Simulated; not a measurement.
# VSbO4, a composed functional: a self-consistent calculation at fixed positions

Program: an electronic-structure code (development build), plane waves with its own PAW datasets. The cell is a known structure type with other elements put in, at an estimated volume. It was generated, and needn't be a real material.

## Input

Lengths are in Å, energies in eV and positions fractional. Keys for the starting density, mixing and convergence are left out.

```yaml
crystal:
  lattice:
    - [-2.560471, 2.560471, 3.4697]
    - [2.560471, -2.560471, 3.4697]
    - [2.560471, 2.560471, -3.4697]
  atoms:
    - { symbol: V, position: [0.0, 0.0, 0.0], spin: 2.0 }
    - { symbol: Sb, position: [0.25, 0.75, 0.5] }
    - { symbol: O, position: [0.389, 0.35, 0.503] }
    - { symbol: O, position: [0.65, 0.153, 0.039] }
    - { symbol: O, position: [0.847, 0.886, 0.497] }
    - { symbol: O, position: [0.114, 0.611, 0.961] }
kpoints:
  mp_grid: { grid: [5, 5, 5], shift: [0, 0, 0] }
magnetization:
  spin_polarized: true
scf:
  occupations: { method: fermi_dirac }
hamiltonian:
  pseudopotentials: { kind: paw }
  xc:
    exchange: pbe
    correlation: pbe
    exx: { coeff: 0.141, omega: 0.212 }
basis:
  ecutwfc: 420
```

## Result

- Free energy: -11663.2954 eV per cell, -1943.8826 eV per atom (its zero depends on the PAW datasets)
- Energy extrapolated to zero smearing: -11663.2808 eV per cell
- Valence electrons: 52
- k-points at the start of the run: 21
- Spin: collinear
- Total spin moment of the cell: about 1.9 μB

Electrons near each atom are the smooth valence density's integral over a sphere (radii in Å: V 1.40, Sb 1.40, O 0.95). The spheres may overlap, only waves up to 11 Å⁻¹ are summed, and the values aren't ionic charges. The spin moments are the program's own, from other spheres that don't overlap.

| Atom | Electrons | Spin moment, μB |
|---|---|---|
| V 1 | 12.33 | 1.11 |
| Sb 2 | 12.94 | 0.07 |
| O 3 | 5.52 | 0.08 |
| O 4 | 5.52 | 0.08 |
| O 5 | 5.52 | 0.08 |
| O 6 | 5.52 | 0.08 |

Long-wave Fourier components of the smooth valence density, as its integral over the cell times exp(-iG·r), in electrons:

| h k l | d, Å | Re | Im |
|---|---|---|---|
| 0 1 0 | 4.120 | 9.54 | 8.90 |
| 0 1 -1 | 4.120 | 9.54 | -8.90 |
| 1 0 0 | 4.120 | 9.54 | -8.90 |
| 1 0 -1 | 4.120 | 9.54 | 8.90 |
| 0 0 1 | 3.621 | -1.01 | 0.00 |
| 1 -1 0 | 3.621 | -1.01 | 0.00 |
| 1 1 -1 | 3.470 | 0.95 | 0.00 |
| 1 -1 1 | 2.561 | -0.38 | 0.00 |
| 1 -1 -1 | 2.561 | -0.38 | 0.00 |
| 0 2 -1 | 2.505 | 14.7 | -15.2 |
| 1 1 0 | 2.505 | 14.7 | 15.2 |
| 1 1 -2 | 2.505 | 14.7 | 15.2 |
| 2 0 -1 | 2.505 | 14.7 | -15.2 |
| 0 1 1 | 2.175 | 4.12 | -7.60 |

This state isn't known to be the ground state.
